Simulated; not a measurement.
# Ge2Mn6C2, PBE: a self-consistent calculation at fixed positions

Program: an electronic-structure code (development build), plane waves with its own PAW datasets. The cell matches entry 1534293 of the Crystallography Open Database, at 1.047 times its volume per atom.

## Input

Lengths are in Å, energies in eV and positions fractional. Keys for the starting density, mixing and convergence are left out.

```yaml
crystal:
  lattice:
    - [0.0, 5.463701, 0.0]
    - [5.463701, 0.0, 0.0]
    - [2.73185, 2.73185, -4.09676]
  atoms:
    - { symbol: Ge, position: [0.75, 0.25, 0.5] }
    - { symbol: Ge, position: [0.25, 0.75, 0.5] }
    - { symbol: Mn, position: [0.7, 0.2, 0.0] }
    - { symbol: Mn, position: [0.2, 0.3, 0.0] }
    - { symbol: Mn, position: [0.3, 0.8, 0.0] }
    - { symbol: Mn, position: [0.8, 0.7, 0.0] }
    - { symbol: C, position: [0.0, 0.0, 0.0] }
    - { symbol: C, position: [0.5, 0.5, 0.0] }
    - { symbol: Mn, position: [0.25, 0.25, 0.5] }
    - { symbol: Mn, position: [0.75, 0.75, 0.5] }
kpoints:
  mp_grid: { grid: [4, 4, 5], shift: [0.5, 0.5, 0.0] }
magnetization:
  spin_polarized: false
scf:
  occupations: { method: fermi_dirac }
  lower_state_search: "off"
hamiltonian:
  pseudopotentials: { kind: paw }
  xc: pbe
basis:
  ecutwfc: 420
```

## Result

- Free energy: -32484.0985 eV per cell, -3248.4098 eV per atom (its zero depends on the PAW datasets)
- Energy extrapolated to zero smearing: -32483.7968 eV per cell
- Valence electrons: 126
- k-points at the start of the run: 26
- Spin: not polarised

Electrons near each atom are the smooth valence density's integral over a sphere (radii in Å: Ge 1.40, Mn 1.40, C 1.06). The spheres may overlap, only waves up to 11 Å⁻¹ are summed, and the values aren't ionic charges.

| Atom | Electrons |
|---|---|
| Ge 1 | 13.04 |
| Ge 2 | 13.04 |
| Mn 3 | 14.99 |
| Mn 4 | 14.99 |
| Mn 5 | 14.99 |
| Mn 6 | 14.99 |
| C 7 | 4.11 |
| C 8 | 4.11 |
| Mn 9 | 14.73 |
| Mn 10 | 14.73 |

Long-wave Fourier components of the smooth valence density, as its integral over the cell times exp(-iG·r), in electrons:

| h k l | d, Å | Re | Im |
|---|---|---|---|
| 0 0 1 | 4.097 | 7.88 | 0.00 |
| 1 1 1 | 3.863 | 3.07 | 0.00 |
| 1 -1 0 | 3.863 | 3.07 | 0.00 |
| 1 1 0 | 2.811 | -0.86 | 0.00 |
| 1 1 2 | 2.811 | -0.86 | 0.00 |
| 1 -1 1 | 2.811 | -0.86 | 0.00 |
| 1 -1 -1 | 2.811 | -0.86 | 0.00 |
| 0 2 1 | 2.732 | 10.3 | 0.00 |
| 2 0 1 | 2.732 | 10.3 | 0.00 |
| 1 -2 0 | 2.341 | -19.4 | 0.00 |
| 1 -2 -1 | 2.341 | -19.4 | 0.00 |
| 2 -1 0 | 2.341 | 19.4 | 0.00 |
| 2 -1 1 | 2.341 | 19.4 | 0.00 |
| 1 2 1 | 2.341 | 19.4 | 0.00 |

This state isn't known to be the ground state.
